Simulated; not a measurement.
# H4Ti2Fe2Ga6Pt6Mn6, a composed functional: a self-consistent calculation at fixed positions

Program: an electronic-structure code (development build), plane waves with its own PAW datasets. The cell is a stack of two films. It was generated, and needn't be a real material.

## Input

Lengths are in Å, energies in eV and positions fractional. Keys for the starting density, mixing and convergence are left out.

```yaml
crystal:
  lattice:
    - [4.425461, -0.051388, -0.039924]
    - [0.34508, -5.274845, -0.011151]
    - [-0.128075, 0.022607, 14.471094]
  atoms:
    - { symbol: H, position: [0.444852, 0.841996, 0.109493] }
    - { symbol: Ti, position: [0.722664, 0.533905, 0.059564] }
    - { symbol: Ti, position: [0.16598, 0.150362, 0.151977] }
    - { symbol: H, position: [0.952145, 0.837506, 0.105388] }
    - { symbol: H, position: [0.456124, 0.346827, 0.107555] }
    - { symbol: H, position: [0.965306, 0.199092, 0.020059] }
    - { symbol: Fe, position: [0.657645, 0.030356, 0.062132] }
    - { symbol: Fe, position: [0.24824, 0.65444, 0.151895] }
    - { symbol: Ga, position: [0.229184, 0.570812, 0.338522] }
    - { symbol: Ga, position: [0.727422, 0.584085, 0.588665] }
    - { symbol: Ga, position: [0.227201, 0.578449, 0.839068] }
    - { symbol: Ga, position: [0.723088, 0.084992, 0.255203] }
    - { symbol: Ga, position: [0.217381, 0.073482, 0.504471] }
    - { symbol: Ga, position: [0.724119, 0.077566, 0.754351] }
    - { symbol: Pt, position: [0.236959, 0.077157, 0.339559] }
    - { symbol: Pt, position: [0.725818, 0.084357, 0.591268] }
    - { symbol: Pt, position: [0.234484, 0.07572, 0.840008] }
    - { symbol: Pt, position: [0.731278, 0.586638, 0.257359] }
    - { symbol: Pt, position: [0.223897, 0.58253, 0.508125] }
    - { symbol: Pt, position: [0.72008, 0.581423, 0.756825] }
    - { symbol: Mn, position: [0.728972, 0.831308, 0.420438] }
    - { symbol: Mn, position: [0.224904, 0.825702, 0.670307] }
    - { symbol: Mn, position: [0.733862, 0.835504, 0.920808] }
    - { symbol: Mn, position: [0.724733, 0.328583, 0.423183] }
    - { symbol: Mn, position: [0.231118, 0.329208, 0.671354] }
    - { symbol: Mn, position: [0.736786, 0.327133, 0.926358] }
kpoints:
  mp_grid: { grid: [4, 4, 2], shift: [0.0, 0.0, 0.5] }
magnetization:
  spin_polarized: false
scf:
  occupations: { method: gaussian, width: 0.0181 }
  lower_state_search: "off"
hamiltonian:
  pseudopotentials: { kind: paw }
  xc: { exchange: r2scan, correlation: pbe }
basis:
  ecutwfc: 500
```

## Result

- Free energy: -135405.8611 eV per cell, -5207.9177 eV per atom (its zero depends on the PAW datasets)
- Energy extrapolated to zero smearing: -135405.8582 eV per cell
- Valence electrons: 336
- k-points at the start of the run: 16
- Spin: not polarised

Electrons near each atom are the smooth valence density's integral over a sphere (radii in Å: H 0.66, Ti 1.40, Fe 1.40, Ga 1.40, Pt 1.40, Mn 1.40). The spheres may overlap, only waves up to 11 Å⁻¹ are summed, and the values aren't ionic charges.

| Atom | Electrons |
|---|---|
| H 1 | 0.83 |
| Ti 2 | 11.28 |
| Ti 3 | 10.99 |
| H 4 | 0.73 |
| H 5 | 0.74 |
| H 6 | 0.69 |
| Fe 7 | 16.20 |
| Fe 8 | 16.07 |
| Ga 9 | 12.42 |
| Ga 10 | 12.51 |
| Ga 11 | 12.26 |
| Ga 12 | 12.37 |
| Ga 13 | 12.51 |
| Ga 14 | 12.51 |
| Pt 15 | 17.27 |
| Pt 16 | 17.30 |
| Pt 17 | 17.12 |
| Pt 18 | 17.21 |
| Pt 19 | 17.29 |
| Pt 20 | 17.27 |
| Mn 21 | 14.44 |
| Mn 22 | 14.45 |
| Mn 23 | 14.52 |
| Mn 24 | 14.45 |
| Mn 25 | 14.45 |
| Mn 26 | 14.69 |

Long-wave Fourier components of the smooth valence density, as its integral over the cell times exp(-iG·r), in electrons:

| h k l | d, Å | Re | Im |
|---|---|---|---|
| 0 0 1 | 14.469 | -25.3 | 8.48 |
| 0 0 2 | 7.235 | -13.1 | 4.99 |
| 0 1 0 | 5.271 | 3.72 | 3.65 |
| 0 1 -1 | 4.957 | 0.69 | -1.14 |
| 0 1 1 | 4.948 | 7.26 | 2.01 |
| 0 0 3 | 4.823 | -8.64 | -3.76 |
| 1 0 0 | 4.412 | -8.24 | 23.5 |
| 0 1 -2 | 4.266 | 0.89 | -5.85 |
| 0 1 2 | 4.254 | 10.1 | -2.15 |
| 1 0 -1 | 4.241 | -6.85 | 20.6 |
| 1 0 1 | 4.200 | -7.19 | 22.8 |
| 1 0 -2 | 3.797 | 3.13 | 19.3 |
| 1 0 2 | 3.738 | -11.3 | 22.7 |
| 0 0 4 | 3.617 | -18.7 | -8.32 |

This state isn't known to be the ground state.
